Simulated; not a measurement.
# Ba4B3Tl4, a composed functional: a self-consistent calculation at fixed positions

Program: an electronic-structure code (development build), plane waves with its own PAW datasets. The cell is a crystal's, with a point defect. It was generated, and needn't be a real material.

## Input

Lengths are in Å, energies in eV and positions fractional. Keys for the starting density, mixing and convergence are left out.

```yaml
crystal:
  lattice:
    - [7.059396, 3.985194, -0.13608]
    - [-2.162173, 3.654444, -0.070825]
    - [-0.064065, -0.197569, 8.87035]
  atoms:
    - { symbol: Ba, position: [0.999972, 0.0098, 0.994577] }
    - { symbol: Ba, position: [0.504502, 0.474747, 0.000451] }
    - { symbol: Ba, position: [0.00164, 0.005806, 0.491904] }
    - { symbol: Ba, position: [0.495384, 0.480647, 0.500401] }
    - { symbol: B, position: [0.161856, 0.484082, 0.249003] }
    - { symbol: B, position: [0.337436, 0.997126, 0.750827] }
    - { symbol: B, position: [0.815772, 0.490067, 0.760437] }
    - { symbol: Tl, position: [0.175853, 0.510161, 0.752824] }
    - { symbol: Tl, position: [0.666639, 0.001083, 0.743871] }
    - { symbol: Tl, position: [0.34097, 0.994525, 0.249045] }
    - { symbol: Tl, position: [0.843871, 0.491442, 0.256381] }
kpoints:
  mp_grid: { grid: [3, 4, 2], shift: [0.0, 0.5, 0.5] }
magnetization:
  spin_polarized: false
scf:
  occupations: { method: fermi_dirac }
  lower_state_search: "off"
hamiltonian:
  pseudopotentials: { kind: paw }
  xc:
    exchange: { pbe: { weight: 1.0, kappa: 1.001, mu: 0.2259 } }
    correlation: pbe
basis:
  ecutwfc: 420
```

## Result

- Free energy: -70147.7000 eV per cell, -6377.0636 eV per atom (its zero depends on the PAW datasets)
- Energy extrapolated to zero smearing: -70147.5745 eV per cell
- Valence electrons: 101
- k-points at the start of the run: 12
- Spin: not polarised

Electrons near each atom are the smooth valence density's integral over a sphere (radii in Å: Ba 1.40, B 1.15, Tl 1.40). The spheres may overlap, only waves up to 11 Å⁻¹ are summed, and the values aren't ionic charges.

| Atom | Electrons |
|---|---|
| Ba 1 | 7.42 |
| Ba 2 | 7.42 |
| Ba 3 | 7.42 |
| Ba 4 | 7.42 |
| B 5 | 2.33 |
| B 6 | 2.34 |
| B 7 | 2.33 |
| Tl 8 | 11.42 |
| Tl 9 | 11.48 |
| Tl 10 | 11.42 |
| Tl 11 | 11.39 |

Long-wave Fourier components of the smooth valence density, as its integral over the cell times exp(-iG·r), in electrons:

| h k l | d, Å | Re | Im |
|---|---|---|---|
| 0 0 1 | 8.863 | -0.44 | 2.60 |
| 1 0 0 | 8.101 | 0.71 | -2.75 |
| 1 0 -1 | 6.086 | 2.27 | 2.15 |
| 1 0 1 | 5.879 | -2.04 | -2.79 |
| 0 0 2 | 4.431 | -21.3 | 1.48 |
| 0 1 0 | 4.244 | -1.99 | -2.04 |
| 2 0 0 | 4.051 | 0.88 | 2.86 |
| 1 0 -2 | 3.946 | -0.36 | -0.15 |
| 0 1 -1 | 3.877 | 0.58 | -2.16 |
| 1 0 2 | 3.832 | -0.43 | 3.66 |
| 1 -1 0 | 3.792 | -2.06 | -1.67 |
| 0 1 1 | 3.779 | -0.95 | 1.53 |
| 2 0 -1 | 3.733 | -24.8 | 3.47 |
| 1 1 0 | 3.727 | 0.10 | -0.52 |

This state isn't known to be the ground state.
